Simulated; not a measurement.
# In2HoRu, PBE: a self-consistent calculation at fixed positions

Program: an electronic-structure code (development build), plane waves with its own PAW datasets. The cell is a known structure type with other elements put in, then strained and with its atoms displaced. It was generated, and needn't be a real material.

## Input

Lengths are in Å, energies in eV and positions fractional. Keys for the starting density, mixing and convergence are left out.

```yaml
crystal:
  lattice:
    - [-0.037172, 3.238603, 3.351158]
    - [3.294854, -0.099261, 3.413247]
    - [3.407716, 3.413555, -0.212124]
  atoms:
    - { symbol: In, position: [0.252614, 0.23633, 0.254519] }
    - { symbol: In, position: [0.751557, 0.761302, 0.734921] }
    - { symbol: Ho, position: [0.992331, 0.994034, 0.990225] }
    - { symbol: Ru, position: [0.506539, 0.496183, 0.499119] }
kpoints:
  mp_grid: { grid: [5, 5, 4], shift: [0.5, 0.5, 0.0] }
magnetization:
  spin_polarized: false
scf:
  occupations: { method: fermi_dirac }
  lower_state_search: "off"
hamiltonian:
  pseudopotentials: { kind: paw }
  xc: pbe
basis:
  ecutwfc: 420
```

## Result

- Free energy: -28391.7030 eV per cell, -7097.9258 eV per atom (its zero depends on the PAW datasets)
- Energy extrapolated to zero smearing: -28391.3467 eV per cell
- Valence electrons: 63
- k-points at the start of the run: 51
- Spin: not polarised

Electrons near each atom are the smooth valence density's integral over a sphere (radii in Å: In 1.40, Ho 1.40, Ru 1.40). The spheres may overlap, only waves up to 11 Å⁻¹ are summed, and the values aren't ionic charges.

| Atom | Electrons |
|---|---|
| In 1 | 11.65 |
| In 2 | 11.66 |
| Ho 3 | 19.16 |
| Ru 4 | 14.96 |

Long-wave Fourier components of the smooth valence density, as its integral over the cell times exp(-iG·r), in electrons:

| h k l | d, Å | Re | Im |
|---|---|---|---|
| 0 0 1 | 4.127 | 2.87 | 0.90 |
| 0 1 0 | 3.950 | 5.47 | 0.32 |
| 1 0 0 | 3.857 | 3.93 | 1.25 |
| 1 1 1 | 3.804 | 3.56 | 2.44 |
| 1 1 0 | 3.477 | 8.80 | 1.19 |
| 1 0 1 | 3.367 | 8.59 | 0.89 |
| 0 1 1 | 3.367 | 8.59 | 1.09 |
| 0 1 -1 | 2.521 | 32.4 | -0.46 |
| 1 0 -1 | 2.472 | 31.8 | -1.09 |
| 1 1 2 | 2.405 | 30.6 | 3.03 |
| 1 2 1 | 2.369 | 30.1 | 2.56 |
| 1 -1 0 | 2.358 | 30.2 | -0.60 |
| 2 1 1 | 2.329 | 29.5 | 1.92 |
| 1 1 -1 | 2.163 | 5.23 | 0.34 |

This state isn't known to be the ground state.
